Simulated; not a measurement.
# Mn4Sn4O12, PBE +U: a self-consistent calculation at fixed positions

Program: an electronic-structure code (development build), plane waves with its own PAW datasets. The cell matches entry 1004021 of the Crystallography Open Database, at 1.016 times its volume per atom.

## Input

Lengths are in Å, energies in eV and positions fractional. Keys for the starting density, mixing and convergence are left out.

```yaml
crystal:
  lattice:
    - [5.77125157, 0.0, 0.0]
    - [6.51282723, 9.52956298, 0.0]
    - [3.25641361, 1.71872698, 4.44399441]
  atoms:
    - { symbol: Mn, position: [0.3617, 0.18085, 0.3617] }
    - { symbol: Mn, position: [0.3617, 0.68085, 0.3617] }
    - { symbol: Mn, position: [0.6383, 0.31915, 0.6383] }
    - { symbol: Mn, position: [0.6383, 0.81915, 0.6383] }
    - { symbol: Sn, position: [0.1512, 0.0756, 0.1512] }
    - { symbol: Sn, position: [0.1512, 0.5756, 0.1512] }
    - { symbol: Sn, position: [0.8488, 0.4244, 0.8488] }
    - { symbol: Sn, position: [0.8488, 0.9244, 0.8488] }
    - { symbol: O, position: [0.557, 0.48, 0.227] }
    - { symbol: O, position: [0.557, 0.98, 0.227] }
    - { symbol: O, position: [0.227, 0.2785, 0.96] }
    - { symbol: O, position: [0.227, 0.7785, 0.96] }
    - { symbol: O, position: [0.96, 0.1135, 0.557] }
    - { symbol: O, position: [0.96, 0.6135, 0.557] }
    - { symbol: O, position: [0.443, 0.02, 0.773] }
    - { symbol: O, position: [0.443, 0.52, 0.773] }
    - { symbol: O, position: [0.773, 0.2215, 0.04] }
    - { symbol: O, position: [0.773, 0.7215, 0.04] }
    - { symbol: O, position: [0.04, 0.3865, 0.443] }
    - { symbol: O, position: [0.04, 0.8865, 0.443] }
kpoints:
  mp_grid: { grid: [4, 2, 4], shift: [0.5, 0.0, 0.5] }
magnetization:
  spin_polarized: true
scf:
  occupations: { method: fermi_dirac }
hamiltonian:
  pseudopotentials: { kind: paw }
  xc: pbe
  hubbard: { projectors: atomic, sites: [{ species: Mn, l: d, u_eff: 1.11 }] }
basis:
  ecutwfc: 420
```

## Result

- Free energy: -46500.2345 eV per cell, -2325.0117 eV per atom (its zero depends on the PAW datasets)
- Energy extrapolated to zero smearing: -46500.2331 eV per cell
- Valence electrons: 188
- k-points at the start of the run: 16 (the crystal's symmetry wasn't imposed)
- Spin: collinear
- Total spin moment of the cell: about 0.0 μB

Electrons near each atom are the smooth valence density's integral over a sphere (radii in Å: Mn 1.40, Sn 1.40, O 0.95). The spheres may overlap, only waves up to 11 Å⁻¹ are summed, and the values aren't ionic charges. The spin moments are the program's own, from other spheres that don't overlap.

| Atom | Electrons | Spin moment, μB |
|---|---|---|
| Mn 1 | 14.06 | 4.13 |
| Mn 2 | 14.06 | 4.13 |
| Mn 3 | 14.06 | -4.13 |
| Mn 4 | 14.06 | -4.13 |
| Sn 5 | 12.66 | 0.00 |
| Sn 6 | 12.66 | 0.00 |
| Sn 7 | 12.66 | 0.00 |
| Sn 8 | 12.66 | 0.00 |
| O 9 | 5.71 | -0.01 |
| O 10 | 5.71 | -0.01 |
| O 11 | 5.71 | -0.01 |
| O 12 | 5.71 | -0.01 |
| O 13 | 5.71 | -0.01 |
| O 14 | 5.71 | -0.01 |
| O 15 | 5.71 | 0.01 |
| O 16 | 5.71 | 0.01 |
| O 17 | 5.71 | 0.01 |
| O 18 | 5.71 | 0.01 |
| O 19 | 5.71 | 0.01 |
| O 20 | 5.71 | 0.01 |

Long-wave Fourier components of the smooth valence density, as its integral over the cell times exp(-iG·r), in electrons:

| h k l | d, Å | Re | Im |
|---|---|---|---|
| 1 2 1 | 4.861 | -0.44 | 0.00 |
| 0 2 0 | 4.444 | -3.81 | 0.00 |
| 1 0 0 | 4.444 | -3.81 | 0.00 |
| 0 0 1 | 4.444 | -3.81 | 0.00 |
| 0 2 1 | 3.930 | -28.5 | 0.00 |
| 1 0 1 | 3.930 | -28.5 | 0.00 |
| 1 2 0 | 3.930 | -28.5 | 0.00 |
| 1 4 1 | 2.873 | -55.8 | 0.00 |
| 2 2 1 | 2.873 | -55.8 | 0.00 |
| 1 2 2 | 2.873 | -55.8 | 0.00 |
| 1 -2 0 | 2.694 | 44.5 | 0.00 |
| 0 2 -1 | 2.694 | 44.5 | 0.00 |
| 1 0 -1 | 2.694 | 44.5 | 0.00 |
| 1 4 2 | 2.473 | 11.9 | 0.00 |

This state isn't known to be the ground state.
